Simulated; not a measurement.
# NaTe, r2SCAN0: a self-consistent calculation at fixed positions

Program: an electronic-structure code (development build), plane waves with its own PAW datasets. The cell is a known structure type with other elements put in, then strained and with its atoms displaced. It was generated, and needn't be a real material.

## Input

Lengths are in Å, energies in eV and positions fractional. Keys for the starting density, mixing and convergence are left out.

```yaml
crystal:
  lattice:
    - [0.074102, 2.780742, 2.734759]
    - [2.815767, 0.023702, 2.785159]
    - [2.855497, 2.870872, -0.016028]
  atoms:
    - { symbol: Na, position: [0.022066, 0.990162, 0.974548] }
    - { symbol: Te, position: [0.520593, 0.47753, 0.516773] }
kpoints:
  mp_grid: { grid: [3, 3, 3], shift: [0, 0, 0] }
magnetization:
  spin_polarized: false
scf:
  occupations: { method: methfessel_paxton, width: 0.0337 }
hamiltonian:
  pseudopotentials: { kind: paw }
  xc: r2scan0
basis:
  ecutwfc: 500
```

## Result

The hybrid ran on the mesh above. Its free energy and density were then corrected to a 6×6×6 mesh, by adding the change that an r2SCAN run showed between the two meshes.

- Free energy: -8483.2096 eV per cell, -4241.6048 eV per atom (its zero depends on the PAW datasets)
- Valence electrons: 25
- k-points at the start of the run: 14
- Spin: not polarised

Electrons near each atom are the smooth valence density's integral over a sphere (radii in Å: Na 1.40, Te 1.40). The spheres may overlap, only waves up to 11 Å⁻¹ are summed, and the values aren't ionic charges.

| Atom | Electrons |
|---|---|
| Na 1 | 8.66 |
| Te 2 | 14.18 |

Long-wave Fourier components of the smooth valence density, as its integral over the cell times exp(-iG·r), in electrons:

| h k l | d, Å | Re | Im |
|---|---|---|---|
| 0 0 1 | 3.280 | -3.25 | 2.17 |
| 1 1 1 | 3.256 | -3.17 | 1.51 |
| 0 1 0 | 3.220 | -3.04 | -0.98 |
| 1 0 0 | 3.143 | -2.99 | 0.33 |
| 1 0 1 | 2.812 | 15.0 | -1.92 |
| 0 1 1 | 2.797 | 15.1 | 1.73 |
| 1 1 0 | 2.767 | 15.1 | -0.39 |
| 1 1 2 | 2.025 | 11.1 | 0.10 |
| 0 1 -1 | 1.996 | 11.0 | 0.93 |
| 1 2 1 | 1.980 | 11.1 | 1.04 |
| 1 0 -1 | 1.954 | 10.8 | -1.68 |
| 2 1 1 | 1.949 | 10.8 | -1.57 |
| 1 -1 0 | 1.944 | 10.7 | -2.58 |
| 1 0 2 | 1.721 | 0.12 | 2.44 |

This state isn't known to be the ground state.
